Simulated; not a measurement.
# AgDy, PBEsol: a self-consistent calculation at fixed positions

Program: an electronic-structure code (development build), plane waves with its own PAW datasets. The cell is a known structure type with other elements put in, then strained and with its atoms displaced. It was generated, and needn't be a real material.

## Input

Lengths are in Å, energies in eV and positions fractional. Keys for the starting density, mixing and convergence are left out.

```yaml
crystal:
  lattice:
    - [3.571521, 0.026509, 0.015887]
    - [0.026509, 3.573213, 0.018963]
    - [0.015887, 0.018963, 3.594753]
  atoms:
    - { symbol: Ag, position: [0.98912, 0.001333, 0.998336] }
    - { symbol: Dy, position: [0.514936, 0.492006, 0.559986] }
kpoints:
  mp_grid: { grid: [5, 5, 5], shift: [0.0, 0.0, 0.5] }
magnetization:
  spin_polarized: false
scf:
  occupations: { method: fermi_dirac }
  lower_state_search: "off"
hamiltonian:
  pseudopotentials: { kind: paw }
  xc: pbesol
basis:
  ecutwfc: 420
```

## Result

- Free energy: -18015.8508 eV per cell, -9007.9254 eV per atom (its zero depends on the PAW datasets)
- Energy extrapolated to zero smearing: -18015.4619 eV per cell
- Valence electrons: 39
- k-points at the start of the run: 63
- Spin: not polarised

Electrons near each atom are the smooth valence density's integral over a sphere (radii in Å: Ag 1.40, Dy 1.40). The spheres may overlap, only waves up to 11 Å⁻¹ are summed, and the values aren't ionic charges.

| Atom | Electrons |
|---|---|
| Ag 1 | 18.16 |
| Dy 2 | 17.93 |

Long-wave Fourier components of the smooth valence density, as its integral over the cell times exp(-iG·r), in electrons:

| h k l | d, Å | Re | Im |
|---|---|---|---|
| 0 0 1 | 3.595 | 0.99 | 5.39 |
| 0 1 0 | 3.573 | 0.00 | -0.83 |
| 1 0 0 | 3.571 | 0.01 | 2.30 |
| 0 1 1 | 2.547 | 21.5 | -3.55 |
| 1 1 0 | 2.545 | 22.1 | 0.17 |
| 1 0 1 | 2.545 | 20.9 | -4.19 |
| 1 0 -1 | 2.522 | 21.5 | 3.72 |
| 0 1 -1 | 2.521 | 20.9 | 4.37 |
| 1 -1 0 | 2.507 | 21.7 | -0.75 |
| 1 1 1 | 2.090 | 0.30 | 4.39 |
| 1 1 -1 | 2.064 | 0.00 | -2.55 |
| 1 -1 -1 | 2.058 | -0.26 | -1.52 |
| 1 -1 1 | 2.055 | 0.68 | 5.26 |
| 0 0 2 | 1.797 | 12.5 | -4.97 |

This state isn't known to be the ground state.
